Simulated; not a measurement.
# BAs, LDA: a self-consistent calculation at fixed positions

Program: an electronic-structure code (development build), plane waves with its own PAW datasets. The cell matches entry 9008833 of the Crystallography Open Database, at 0.972 times its volume per atom.

## Input

Lengths are in Å, energies in eV and positions fractional. Keys for the starting density, mixing and convergence are left out.

```yaml
crystal:
  lattice:
    - [0.0, 2.365932, 2.365932]
    - [2.365932, 0.0, 2.365932]
    - [2.365932, 2.365932, 0.0]
  atoms:
    - { symbol: B, position: [0.0, 0.0, 0.0] }
    - { symbol: As, position: [0.25, 0.25, 0.25] }
kpoints:
  mp_grid: { grid: [7, 7, 7], shift: [0.0, 0.0, 0.0] }
magnetization:
  spin_polarized: false
scf:
  occupations: { method: fermi_dirac }
  lower_state_search: "off"
hamiltonian:
  pseudopotentials: { kind: paw }
  xc: lda
basis:
  ecutwfc: 420
```

## Result

- Free energy: -4923.5222 eV per cell, -2461.7611 eV per atom (its zero depends on the PAW datasets)
- Energy extrapolated to zero smearing: -4923.5221 eV per cell
- Valence electrons: 18
- k-points at the start of the run: 20
- Spin: not polarised

Electrons near each atom are the smooth valence density's integral over a sphere (radii in Å: B 1.15, As 1.40). The spheres may overlap, only waves up to 11 Å⁻¹ are summed, and the values aren't ionic charges.

| Atom | Electrons |
|---|---|
| B 1 | 3.12 |
| As 2 | 14.68 |

Long-wave Fourier components of the smooth valence density, as its integral over the cell times exp(-iG·r), in electrons:

| h k l | d, Å | Re | Im |
|---|---|---|---|
| 0 1 0 | 2.732 | 1.25 | -9.45 |
| 1 0 0 | 2.732 | 1.25 | -9.45 |
| 1 1 1 | 2.732 | 1.25 | 9.45 |
| 0 0 1 | 2.732 | 1.25 | -9.45 |
| 0 1 1 | 2.366 | -7.56 | 0.00 |
| 1 0 1 | 2.366 | -7.56 | 0.00 |
| 1 1 0 | 2.366 | -7.56 | 0.00 |
| 0 1 -1 | 1.673 | 6.03 | 0.00 |
| 1 0 -1 | 1.673 | 6.03 | 0.00 |
| 1 1 2 | 1.673 | 6.03 | 0.00 |
| 1 2 1 | 1.673 | 6.03 | 0.00 |
| 1 -1 0 | 1.673 | 6.03 | 0.00 |
| 2 1 1 | 1.673 | 6.03 | 0.00 |
| 0 2 1 | 1.427 | -0.04 | 4.68 |

This state isn't known to be the ground state.
